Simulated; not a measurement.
# GdSi2Ru3, r2SCAN0: a self-consistent calculation at fixed positions

Program: an electronic-structure code (development build), plane waves with its own PAW datasets. The cell is a known structure type with other elements put in, at an estimated volume. It was generated, and needn't be a real material.

## Input

Lengths are in Å, energies in eV and positions fractional. Keys for the starting density, mixing and convergence are left out.

```yaml
crystal:
  lattice:
    - [5.962611, 0.0, 0.0]
    - [-2.981306, 5.163776, 0.0]
    - [0.0, 0.0, 3.28253]
  atoms:
    - { symbol: Gd, position: [0.0, 0.0, 0.0] }
    - { symbol: Si, position: [0.3333, 0.6667, 0.0] }
    - { symbol: Si, position: [0.6666, 0.3333, 0.0] }
    - { symbol: Ru, position: [0.5, 0.0, 0.5] }
    - { symbol: Ru, position: [0.5, 0.5, 0.5] }
    - { symbol: Ru, position: [0.0, 0.5, 0.5] }
kpoints:
  mp_grid: { grid: [2, 2, 4], shift: [0, 0, 0] }
magnetization:
  spin_polarized: false
scf:
  occupations: { method: cold, width: 0.089 }
hamiltonian:
  pseudopotentials: { kind: paw }
  xc: r2scan0
basis:
  ecutwfc: 500
```

## Result

The hybrid ran on the mesh above. Its free energy and density were then corrected to a 4×4×6 mesh, by adding the change that an r2SCAN run showed between the two meshes.

- Free energy: -28283.8554 eV per cell, -4713.9759 eV per atom (its zero depends on the PAW datasets)
- Valence electrons: 74
- k-points at the start of the run: 9
- Spin: not polarised

Electrons near each atom are the smooth valence density's integral over a sphere (radii in Å: Gd 1.40, Si 1.40, Ru 1.40). The spheres may overlap, only waves up to 11 Å⁻¹ are summed, and the values aren't ionic charges.

| Atom | Electrons |
|---|---|
| Gd 1 | 15.79 |
| Si 2 | 4.13 |
| Si 3 | 4.13 |
| Ru 4 | 15.43 |
| Ru 5 | 15.43 |
| Ru 6 | 15.43 |

Long-wave Fourier components of the smooth valence density, as the integral over the cell of the density times exp(-iG·r), in electrons:

| h k l | d, Å | Re | Im |
|---|---|---|---|
| 0 1 0 | 5.164 | -1.44 | 0.00 |
| 1 0 0 | 5.164 | -1.45 | 0.00 |
| 1 -1 0 | 5.164 | -1.45 | 0.00 |
| 0 0 1 | 3.283 | -17.4 | 0.00 |
| 1 1 0 | 2.981 | 2.73 | 0.00 |
| 1 -2 0 | 2.981 | 2.73 | 0.00 |
| 2 -1 0 | 2.981 | 2.75 | 0.00 |
| 0 1 1 | 2.770 | 18.0 | 0.00 |
| 0 1 -1 | 2.770 | 18.0 | 0.00 |
| 1 0 1 | 2.770 | 18.0 | 0.00 |
| 1 0 -1 | 2.770 | 18.0 | 0.00 |
| 1 -1 1 | 2.770 | 18.0 | 0.00 |
| 1 -1 -1 | 2.770 | 18.0 | 0.00 |
| 0 2 0 | 2.582 | 33.3 | 0.00 |

This state isn't known to be the ground state. Spin polarisation was switched off, and a magnetic state may lie much lower.
